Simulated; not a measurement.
# Ge2CaZr2, a composed functional: a self-consistent calculation at fixed positions

Program: an electronic-structure code (development build), plane waves with its own PAW datasets. The cell is a known structure type with other elements put in, at an estimated volume. It was generated, and needn't be a real material.

## Input

Lengths are in Å, energies in eV and positions fractional. Keys for the starting density, mixing and convergence are left out.

```yaml
crystal:
  lattice:
    - [0.0, 4.251994, 0.0]
    - [4.251994, 0.0, 0.0]
    - [2.125997, 2.125997, -5.479113]
  atoms:
    - { symbol: Ge, position: [0.386, 0.386, 0.228] }
    - { symbol: Ge, position: [0.614, 0.614, 0.772] }
    - { symbol: Ca, position: [0.0, 0.0, 0.0] }
    - { symbol: Zr, position: [0.75, 0.25, 0.5] }
    - { symbol: Zr, position: [0.25, 0.75, 0.5] }
kpoints:
  mp_grid: { grid: [3, 3, 2], shift: [0, 0, 0] }
magnetization:
  spin_polarized: false
scf:
  occupations: { method: cold, width: 0.0843 }
hamiltonian:
  pseudopotentials: { kind: paw }
  xc:
    exchange: pbe
    correlation: pbe
    exx: { coeff: 0.34, omega: 0.32 }
basis:
  ecutwfc: 420
```

## Result

The hybrid ran on the mesh above. Its free energy and density were then corrected to a 5×5×4 mesh, by adding the change that a PBE run showed between the two meshes.

- Free energy: -18785.7237 eV per cell, -3757.1447 eV per atom (its zero depends on the PAW datasets)
- Valence electrons: 62
- k-points at the start of the run: 8
- Spin: not polarised

Electrons near each atom are the smooth valence density's integral over a sphere (radii in Å: Ge 1.40, Ca 1.40, Zr 1.40). The spheres may overlap, only waves up to 11 Å⁻¹ are summed, and the values aren't ionic charges.

| Atom | Electrons |
|---|---|
| Ge 1 | 13.48 |
| Ge 2 | 13.48 |
| Ca 3 | 8.50 |
| Zr 4 | 10.35 |
| Zr 5 | 10.35 |

Long-wave Fourier components of the smooth valence density, as its integral over the cell times exp(-iG·r), in electrons:

| h k l | d, Å | Re | Im |
|---|---|---|---|
| 0 0 1 | 5.479 | -7.59 | 0.00 |
| 0 1 0 | 3.964 | -9.94 | 0.00 |
| 0 1 1 | 3.964 | -9.94 | 0.00 |
| 1 0 0 | 3.964 | -9.94 | 0.00 |
| 1 0 1 | 3.964 | -9.94 | 0.00 |
| 1 1 1 | 3.007 | 13.4 | 0.00 |
| 1 -1 0 | 3.007 | 13.3 | 0.00 |
| 0 1 2 | 2.771 | 15.4 | 0.00 |
| 0 1 -1 | 2.771 | 15.4 | 0.00 |
| 1 0 2 | 2.771 | 15.4 | 0.00 |
| 1 0 -1 | 2.771 | 15.4 | 0.00 |
| 0 0 2 | 2.740 | -2.14 | 0.00 |
| 1 1 0 | 2.636 | 17.3 | 0.00 |
| 1 1 2 | 2.636 | 17.3 | 0.00 |

This state isn't known to be the ground state.
